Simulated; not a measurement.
# RuO3La, PBE: a self-consistent calculation at fixed positions

Program: an electronic-structure code (development build), plane waves with its own PAW datasets. The cell is a known structure type with other elements put in, at an estimated volume. It was generated, and needn't be a real material.

## Input

Lengths are in Å, energies in eV and positions fractional. Keys for the starting density, mixing and convergence are left out.

```yaml
crystal:
  lattice:
    - [4.04363782, 0.0, 0.0]
    - [0.0, 4.04363782, 0.0]
    - [0.0, 0.0, 4.04363782]
  atoms:
    - { symbol: Ru, position: [0.0, 0.0, 0.0], spin: 5.0 }
    - { symbol: O, position: [0.5, 0.0, 0.0] }
    - { symbol: O, position: [0.0, 0.5, 0.0] }
    - { symbol: O, position: [0.0, 0.0, 0.5] }
    - { symbol: La, position: [0.5, 0.5, 0.5] }
kpoints:
  mp_grid: { grid: [5, 5, 5], shift: [0.5, 0.5, 0.5] }
magnetization:
  spin_polarized: true
scf:
  occupations: { method: fermi_dirac }
hamiltonian:
  pseudopotentials: { kind: paw }
  xc: pbe
basis:
  ecutwfc: 420
```

## Result

- Free energy: -13833.3680 eV per cell, -2766.6736 eV per atom (its zero depends on the PAW datasets)
- Energy extrapolated to zero smearing: -13833.3097 eV per cell
- Valence electrons: 45
- k-points at the start of the run: 10
- Spin: collinear, with every site's spin moment under 0.01 μB

Electrons near each atom are the smooth valence density's integral over a sphere (radii in Å: Ru 1.40, O 0.95, La 1.40). The spheres may overlap, only waves up to 11 Å⁻¹ are summed, and the values aren't ionic charges.

| Atom | Electrons |
|---|---|
| Ru 1 | 15.65 |
| O 2 | 5.68 |
| O 3 | 5.68 |
| O 4 | 5.68 |
| La 5 | 8.04 |

Long-wave Fourier components of the smooth valence density, as the integral over the cell of the density times exp(-iG·r), in electrons:

| h k l | d, Å | Re | Im |
|---|---|---|---|
| 0 0 1 | 4.044 | 11.0 | 0.00 |
| 0 1 0 | 4.044 | 11.0 | 0.00 |
| 1 0 0 | 4.044 | 11.0 | 0.00 |
| 0 1 1 | 2.859 | 8.45 | 0.00 |
| 0 1 -1 | 2.859 | 8.45 | 0.00 |
| 1 0 1 | 2.859 | 8.45 | 0.00 |
| 1 0 -1 | 2.859 | 8.45 | 0.00 |
| 1 1 0 | 2.859 | 8.45 | 0.00 |
| 1 -1 0 | 2.859 | 8.45 | 0.00 |
| 1 1 1 | 2.335 | -5.97 | 0.00 |
| 1 1 -1 | 2.335 | -5.97 | 0.00 |
| 1 -1 1 | 2.335 | -5.97 | 0.00 |
| 1 -1 -1 | 2.335 | -5.97 | 0.00 |
| 0 0 2 | 2.022 | 16.4 | 0.00 |

This state isn't known to be the ground state.
